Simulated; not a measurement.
# Pb2Ti2O6, PBE +U: a self-consistent calculation at fixed positions

Program: an electronic-structure code (development build), plane waves with its own PAW datasets. The cell matches entry 9011192 of the Crystallography Open Database, at 1.005 times its volume per atom.

## Input

Lengths are in Å, energies in eV and positions fractional. Keys for the starting density, mixing and convergence are left out.

```yaml
crystal:
  lattice:
    - [3.91107046, 0.0, 4.16246065]
    - [0.0, 3.91107046, 0.0]
    - [3.91107046, 0.0, -4.16246065]
  atoms:
    - { symbol: Pb, position: [0.0, 0.0, 0.0] }
    - { symbol: Pb, position: [0.5, 0.0, 0.5] }
    - { symbol: Ti, position: [0.0195, 0.5, 0.4805] }
    - { symbol: Ti, position: [0.5195, 0.5, 0.9805] }
    - { symbol: O, position: [0.307, 0.5, 0.193] }
    - { symbol: O, position: [0.807, 0.5, 0.693] }
    - { symbol: O, position: [0.0585, 0.0, 0.4415] }
    - { symbol: O, position: [0.5585, 0.0, 0.9415] }
    - { symbol: O, position: [0.3085, 0.5, 0.6915] }
    - { symbol: O, position: [0.8085, 0.5, 0.1915] }
kpoints:
  mp_grid: { grid: [3, 5, 3], shift: [0.5, 0.5, 0.5] }
magnetization:
  spin_polarized: false
scf:
  occupations: { method: fermi_dirac, width: 0.0633 }
hamiltonian:
  pseudopotentials: { kind: paw }
  xc: pbe
  hubbard:
    projectors: all-electron-ortho-atomic
    sites:
      - { species: Ti, l: d, u_eff: 3.17 }
      - { species: O, l: p, u_eff: 1.23 }
basis:
  ecutwfc: 420
```

## Result

- Free energy: -32216.2843 eV per cell, -3221.6284 eV per atom (its zero depends on the PAW datasets)
- Energy extrapolated to zero smearing: -32216.2843 eV per cell
- Valence electrons: 88
- k-points at the start of the run: 12
- Spin: not polarised

Electrons near each atom are the smooth valence density's integral over a sphere (radii in Å: Pb 1.40, Ti 1.40, O 0.95). The spheres may overlap, only waves up to 11 Å⁻¹ are summed, and the values aren't ionic charges.

| Atom | Electrons |
|---|---|
| Pb 1 | 11.83 |
| Pb 2 | 11.83 |
| Ti 3 | 11.92 |
| Ti 4 | 11.92 |
| O 5 | 5.73 |
| O 6 | 5.73 |
| O 7 | 5.74 |
| O 8 | 5.74 |
| O 9 | 5.74 |
| O 10 | 5.74 |

Eigenvalues of the Hubbard occupation matrices (for one spin):

- Ti 3 3d: 0.14 0.19 0.19 0.28 0.29
- Ti 4 3d: 0.14 0.19 0.19 0.28 0.29
- O 5 2p: 0.81 0.82 0.82
- O 6 2p: 0.81 0.82 0.82
- O 7 2p: 0.82 0.84 0.85
- O 8 2p: 0.82 0.84 0.85
- O 9 2p: 0.82 0.84 0.85
- O 10 2p: 0.82 0.84 0.85

Long-wave Fourier components of the smooth valence density, as its integral over the cell times exp(-iG·r), in electrons:

| h k l | d, Å | Re | Im |
|---|---|---|---|
| 1 0 -1 | 4.162 | -5.30 | 11.3 |
| 0 1 0 | 3.911 | -8.58 | 0.00 |
| 1 0 1 | 3.911 | -8.59 | 0.00 |
| 0 0 2 | 2.850 | 20.8 | -2.42 |
| 1 1 -1 | 2.850 | 20.8 | 2.42 |
| 1 -1 -1 | 2.850 | 20.8 | 2.42 |
| 2 0 0 | 2.850 | 20.8 | 2.42 |
| 1 1 1 | 2.765 | 18.4 | 0.00 |
| 1 -1 1 | 2.765 | 18.4 | 0.00 |
| 0 1 2 | 2.304 | 16.2 | 11.9 |
| 0 1 -2 | 2.304 | 16.2 | -11.9 |
| 2 1 0 | 2.304 | 16.2 | -11.9 |
| 2 -1 0 | 2.304 | 16.2 | -11.9 |
| 2 0 -2 | 2.081 | 20.1 | -24.0 |

This state isn't known to be the ground state.
